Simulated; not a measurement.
# BaS2Au2, a composed functional: a self-consistent calculation at fixed positions

Program: an electronic-structure code (development build), plane waves with its own PAW datasets. The cell is a known structure type with other elements put in, then strained and with its atoms displaced. It was generated, and needn't be a real material.

## Input

Lengths are in Å, energies in eV and positions fractional. Keys for the starting density, mixing and convergence are left out.

```yaml
crystal:
  lattice:
    - [-0.034855, 4.040944, 0.011681]
    - [4.145662, -0.034855, -0.015851]
    - [2.08127, 1.983982, -6.661053]
  atoms:
    - { symbol: Ba, position: [0.9831, 0.994524, 0.995389] }
    - { symbol: S, position: [0.352192, 0.342252, 0.295177] }
    - { symbol: S, position: [0.683591, 0.600626, 0.740902] }
    - { symbol: Au, position: [0.786271, 0.258774, 0.515856] }
    - { symbol: Au, position: [0.240413, 0.769182, 0.504476] }
kpoints:
  mp_grid: { grid: [5, 5, 3], shift: [0.5, 0.5, 0.5] }
magnetization:
  spin_polarized: false
scf:
  occupations: { method: fermi_dirac, width: 0.1341 }
  lower_state_search: "off"
hamiltonian:
  pseudopotentials: { kind: paw }
  xc: { exchange: r2scan, correlation: pbe }
basis:
  ecutwfc: 500
```

## Result

- Free energy: -34102.1297 eV per cell, -6820.4259 eV per atom (its zero depends on the PAW datasets)
- Energy extrapolated to zero smearing: -34102.1276 eV per cell
- Valence electrons: 60
- k-points at the start of the run: 38
- Spin: not polarised

Electrons near each atom are the smooth valence density's integral over a sphere (radii in Å: Ba 1.40, S 1.32, Au 1.40). The spheres may overlap, only waves up to 11 Å⁻¹ are summed, and the values aren't ionic charges.

| Atom | Electrons |
|---|---|
| Ba 1 | 7.32 |
| S 2 | 5.55 |
| S 3 | 5.53 |
| Au 4 | 18.05 |
| Au 5 | 18.05 |

Long-wave Fourier components of the smooth valence density, as its integral over the cell times exp(-iG·r), in electrons:

| h k l | d, Å | Re | Im |
|---|---|---|---|
| 0 0 1 | 6.659 | -28.1 | 2.61 |
| 0 1 1 | 3.966 | 0.53 | -0.02 |
| 0 1 0 | 3.949 | 0.77 | -0.86 |
| 1 0 0 | 3.873 | 5.15 | 0.66 |
| 1 0 1 | 3.860 | -5.68 | 2.70 |
| 0 0 2 | 3.329 | 23.4 | -1.65 |
| 0 1 2 | 3.041 | 7.25 | 0.22 |
| 0 1 -1 | 3.018 | 5.91 | 1.25 |
| 1 0 -1 | 2.997 | 5.68 | 0.33 |
| 1 0 2 | 2.980 | 11.8 | -1.78 |
| 1 -1 0 | 2.918 | -14.7 | -1.33 |
| 1 1 1 | 2.869 | -13.8 | 5.55 |
| 1 -1 -1 | 2.682 | 22.1 | 1.81 |
| 1 -1 1 | 2.664 | 23.4 | -1.11 |

This state isn't known to be the ground state.
